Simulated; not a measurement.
# NaBr5YCs2, PBE: a self-consistent calculation at fixed positions

Program: an electronic-structure code (development build), plane waves with its own PAW datasets. The cell is a crystal's, with a point defect. It was generated, and needn't be a real material.

## Input

Lengths are in Å, energies in eV and positions fractional. Keys for the starting density, mixing and convergence are left out.

```yaml
crystal:
  lattice:
    - [0.002729, 5.539494, 5.663201]
    - [5.899207, 0.031788, 5.634143]
    - [5.959229, 5.570458, -0.028234]
  atoms:
    - { symbol: Na, position: [0.494296, 0.493634, 0.509485] }
    - { symbol: Br, position: [0.724299, 0.240719, 0.26087] }
    - { symbol: Br, position: [0.241996, 0.763194, 0.246097] }
    - { symbol: Br, position: [0.25743, 0.749541, 0.756176] }
    - { symbol: Br, position: [0.253463, 0.237529, 0.742265] }
    - { symbol: Br, position: [0.798146, 0.73747, 0.225674] }
    - { symbol: "Y", position: [0.020296, 0.965014, 0.010326] }
    - { symbol: Cs, position: [0.242315, 0.27178, 0.248982] }
    - { symbol: Cs, position: [0.757402, 0.758835, 0.736317] }
kpoints:
  mp_grid: { grid: [3, 3, 3], shift: [0.0, 0.5, 0.0] }
magnetization:
  spin_polarized: false
scf:
  occupations: { method: gaussian, width: 0.2852 }
  lower_state_search: "off"
hamiltonian:
  pseudopotentials: { kind: paw }
  xc: pbe
basis:
  ecutwfc: 420
```

## Result

- Free energy: -30606.7330 eV per cell, -3400.7481 eV per atom (its zero depends on the PAW datasets)
- Energy extrapolated to zero smearing: -30606.6663 eV per cell
- Valence electrons: 73
- k-points at the start of the run: 14
- Spin: not polarised

Electrons near each atom are the smooth valence density's integral over a sphere (radii in Å: Na 1.40, Br 1.40, Y 1.40, Cs 1.40). The spheres may overlap, only waves up to 11 Å⁻¹ are summed, and the values aren't ionic charges.

| Atom | Electrons |
|---|---|
| Na 1 | 8.22 |
| Br 2 | 6.07 |
| Br 3 | 6.18 |
| Br 4 | 6.11 |
| Br 5 | 6.10 |
| Br 6 | 6.17 |
| Y 7 | 8.90 |
| Cs 8 | 6.67 |
| Cs 9 | 6.67 |

Long-wave Fourier components of the smooth valence density, as its integral over the cell times exp(-iG·r), in electrons:

| h k l | d, Å | Re | Im |
|---|---|---|---|
| 0 0 1 | 6.630 | 0.85 | -5.89 |
| 1 1 1 | 6.588 | 3.66 | -5.78 |
| 1 0 0 | 6.583 | 2.07 | -7.59 |
| 0 1 0 | 6.540 | 0.84 | 7.36 |
| 0 1 1 | 5.927 | 9.05 | 3.79 |
| 1 1 0 | 5.663 | 9.37 | 4.33 |
| 1 0 1 | 5.539 | 20.0 | -3.40 |
| 1 0 -1 | 4.115 | 11.0 | 1.25 |
| 1 2 1 | 4.074 | 10.3 | -1.04 |
| 1 1 2 | 4.069 | 19.2 | 0.54 |
| 1 -1 0 | 4.025 | 18.3 | -4.38 |
| 2 1 1 | 3.960 | 18.9 | 1.08 |
| 0 1 -1 | 3.959 | 18.4 | 2.75 |
| 0 1 2 | 3.557 | 0.79 | -2.41 |

This state isn't known to be the ground state.
